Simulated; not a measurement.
# La2Cu2Si2, PBE: a self-consistent calculation at fixed positions

Program: an electronic-structure code (development build), plane waves with its own PAW datasets. The cell is strained, with displaced atoms. It was generated, and needn't be a real material.

## Input

Lengths are in Å, energies in eV and positions fractional. Keys for the starting density, mixing and convergence are left out.

```yaml
crystal:
  lattice:
    - [4.380766, 0.044052, 0.0279]
    - [-2.152233, 3.791781, -0.006969]
    - [0.05334, 0.015411, 8.318557]
  atoms:
    - { symbol: La, position: [0.021754, 0.008685, 0.000758] }
    - { symbol: La, position: [0.016754, 0.009545, 0.505958] }
    - { symbol: Cu, position: [0.318245, 0.653244, 0.250683] }
    - { symbol: Cu, position: [0.655128, 0.327472, 0.748] }
    - { symbol: Si, position: [0.336961, 0.679135, 0.752389] }
    - { symbol: Si, position: [0.66552, 0.334057, 0.245553] }
kpoints:
  mp_grid: { grid: [5, 5, 2], shift: [0.0, 0.5, 0.5] }
magnetization:
  spin_polarized: false
scf:
  occupations: { method: fermi_dirac }
  lower_state_search: "off"
hamiltonian:
  pseudopotentials: { kind: paw }
  xc: pbe
basis:
  ecutwfc: 420
```

## Result

- Free energy: -27025.6483 eV per cell, -4504.2747 eV per atom (its zero depends on the PAW datasets)
- Energy extrapolated to zero smearing: -27025.6115 eV per cell
- Valence electrons: 68
- k-points at the start of the run: 25
- Spin: not polarised

Electrons near each atom are the smooth valence density's integral over a sphere (radii in Å: La 1.40, Cu 1.40, Si 1.40). The spheres may overlap, only waves up to 11 Å⁻¹ are summed, and the values aren't ionic charges.

| Atom | Electrons |
|---|---|
| La 1 | 8.14 |
| La 2 | 8.14 |
| Cu 3 | 18.53 |
| Cu 4 | 18.54 |
| Si 5 | 3.30 |
| Si 6 | 3.28 |

Long-wave Fourier components of the smooth valence density, as the integral over the cell of the density times exp(-iG·r), in electrons:

| h k l | d, Å | Re | Im |
|---|---|---|---|
| 0 0 1 | 8.318 | -0.15 | 0.30 |
| 0 0 2 | 4.159 | -24.7 | -0.86 |
| 1 0 0 | 3.831 | -6.42 | -2.69 |
| 0 1 0 | 3.813 | -7.18 | -1.58 |
| 1 -1 0 | 3.766 | -6.48 | -1.14 |
| 1 0 1 | 3.497 | -24.0 | -2.36 |
| 0 1 1 | 3.471 | 23.6 | 2.01 |
| 1 0 -1 | 3.463 | 24.2 | 1.88 |
| 0 1 -1 | 3.462 | -23.4 | -1.76 |
| 1 -1 1 | 3.442 | 24.3 | 0.60 |
| 1 -1 -1 | 3.419 | -24.1 | -0.77 |
| 1 0 2 | 2.836 | 22.3 | 0.19 |
| 0 1 2 | 2.816 | 22.0 | 0.27 |
| 0 1 -2 | 2.806 | 22.9 | 0.64 |

This state isn't known to be the ground state.
